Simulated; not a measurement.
# As2Pt2La2, PBE with spin-orbit coupling: a self-consistent calculation at fixed positions

Program: an electronic-structure code (development build), plane waves with its own PAW datasets. The cell is a known structure type with other elements put in, at an estimated volume, with no exact symmetry. It was generated, and needn't be a real material.

## Input

Lengths are in Å, energies in eV and positions fractional. Keys for the starting density, mixing and convergence are left out.

```yaml
crystal:
  lattice:
    - [0.01172505, 4.27149979, -0.08945741]
    - [4.27508048, 0.01172505, -0.11757749]
    - [2.35331325, 2.3013189, -7.42546325]
  atoms:
    - { symbol: As, position: [0.011969, 0.990736, 0.005098] }
    - { symbol: As, position: [0.793106, 0.248561, 0.504434] }
    - { symbol: Pt, position: [0.150108, 0.183939, 0.674997] }
    - { symbol: Pt, position: [0.94274, 0.43248, 0.153954] }
    - { symbol: La, position: [0.575862, 0.570078, 0.833152] }
    - { symbol: La, position: [0.300603, 0.840088, 0.344843] }
kpoints:
  mp_grid: { grid: [5, 5, 3], shift: [0.0, 0.5, 0.0] }
magnetization:
  noncollinear: true
  spin_orbit: true
scf:
  occupations: { method: fermi_dirac, width: 0.1116 }
hamiltonian:
  pseudopotentials: { kind: paw_fr }
  xc: pbe
basis:
  ecutwfc: 420
```

## Result

- Free energy: -47345.5664 eV per cell, -7890.9277 eV per atom (its zero depends on the PAW datasets)
- Energy extrapolated to zero smearing: -47345.5121 eV per cell
- Valence electrons: 88
- k-points at the start of the run: 38
- Spin: spinor wavefunctions, with every site's spin moment under 0.01 μB

Electrons near each atom are the smooth valence density's integral over a sphere (radii in Å: As 1.40, Pt 1.40, La 1.40). The spheres may overlap, only waves up to 11 Å⁻¹ are summed, and the values aren't ionic charges.

| Atom | Electrons |
|---|---|
| As 1 | 14.57 |
| As 2 | 14.46 |
| Pt 3 | 17.23 |
| Pt 4 | 17.22 |
| La 5 | 8.23 |
| La 6 | 8.22 |

Long-wave Fourier components of the smooth valence density, as the integral over the cell of the density times exp(-iG·r), in electrons:

| h k l | d, Å | Re | Im |
|---|---|---|---|
| 0 0 1 | 7.309 | 1.31 | 1.41 |
| 0 1 1 | 4.162 | 6.50 | 20.7 |
| 1 0 1 | 4.145 | 16.8 | -6.83 |
| 1 0 0 | 4.051 | 28.4 | 1.38 |
| 0 1 0 | 4.038 | 2.82 | -21.4 |
| 0 0 2 | 3.654 | 5.92 | -13.9 |
| 0 1 2 | 3.304 | -6.24 | -0.20 |
| 1 0 2 | 3.281 | 6.97 | -7.43 |
| 1 0 -1 | 3.145 | 3.34 | 4.19 |
| 0 1 -1 | 3.126 | -8.01 | 4.92 |
| 1 1 1 | 3.024 | 0.53 | 3.94 |
| 1 -1 0 | 3.013 | 0.19 | 3.36 |
| 1 1 2 | 2.866 | 13.7 | 21.8 |
| 1 -1 -1 | 2.795 | 14.2 | -26.5 |

This state isn't known to be the ground state.
